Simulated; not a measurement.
# Co2In2Ho, r2SCAN +U: a self-consistent calculation at fixed positions

Program: an electronic-structure code (development build), plane waves with its own PAW datasets. The cell is a known structure type with other elements put in, at an estimated volume. It was generated, and needn't be a real material.

## Input

Lengths are in Å, energies in eV and positions fractional. Keys for the starting density, mixing and convergence are left out.

```yaml
crystal:
  lattice:
    - [0.0, 4.18794389, 0.0]
    - [4.18794389, 0.0, 0.0]
    - [2.09397195, 2.09397195, -5.45410138]
  atoms:
    - { symbol: Co, position: [0.75, 0.25, 0.5] }
    - { symbol: Co, position: [0.25, 0.75, 0.5] }
    - { symbol: In, position: [0.375, 0.375, 0.25] }
    - { symbol: In, position: [0.625, 0.625, 0.75] }
    - { symbol: Ho, position: [0.0, 0.0, 0.0] }
kpoints:
  mp_grid: { grid: [5, 5, 4], shift: [0.0, 0.0, 0.0] }
magnetization:
  spin_polarized: true
scf:
  occupations: { method: fermi_dirac, width: 0.038 }
hamiltonian:
  pseudopotentials: { kind: paw }
  xc: r2scan
  hubbard:
    projectors: all-electron-ortho-atomic
    sites:
      - { species: Co, l: d, u: 4.2, j: 0.9 }
      - { species: Ho, l: f, u: 4.57, j: 0.44 }
basis:
  ecutwfc: 500
```

## Result

- Free energy: -32817.4010 eV per cell, -6563.4802 eV per atom (its zero depends on the PAW datasets)
- Energy extrapolated to zero smearing: -32817.3935 eV per cell
- Valence electrons: 81
- k-points at the start of the run: 51 (the crystal's symmetry wasn't imposed)
- Spin: collinear
- Total spin moment of the cell: about 4.5 μB

Electrons near each atom are the smooth valence density's integral over a sphere (radii in Å: Co 1.39, In 1.40, Ho 1.40). The spheres may overlap, only waves up to 11 Å⁻¹ are summed, and the values aren't ionic charges. The spin moments are the program's own, from other spheres that don't overlap.

| Atom | Electrons | Spin moment, μB |
|---|---|---|
| Co 1 | 16.57 | 1.88 |
| Co 2 | 16.57 | -1.85 |
| In 3 | 11.92 | 0.01 |
| In 4 | 11.92 | 0.01 |
| Ho 5 | 18.62 | 4.18 |

Long-wave Fourier components of the smooth valence density, as its integral over the cell times exp(-iG·r), in electrons:

| h k l | d, Å | Re | Im |
|---|---|---|---|
| 0 0 1 | 5.454 | -13.0 | 0.00 |
| 0 1 1 | 3.910 | 2.53 | 0.00 |
| 1 0 1 | 3.910 | 2.53 | 0.00 |
| 0 1 0 | 3.910 | 2.53 | 0.00 |
| 1 0 0 | 3.910 | 2.53 | 0.00 |
| 1 1 1 | 2.961 | 3.12 | 0.00 |
| 1 -1 0 | 2.961 | 3.11 | 0.00 |
| 0 1 2 | 2.746 | 22.3 | 0.00 |
| 1 0 2 | 2.746 | 22.3 | 0.00 |
| 0 1 -1 | 2.746 | 22.3 | 0.01 |
| 1 0 -1 | 2.746 | 22.3 | -0.01 |
| 0 0 2 | 2.727 | 22.4 | 0.00 |
| 1 1 2 | 2.603 | 35.2 | 0.00 |
| 1 -1 1 | 2.603 | 35.2 | 0.00 |

This state isn't known to be the ground state. An open f shell has many self-consistent states, and a run often ends in a higher one.
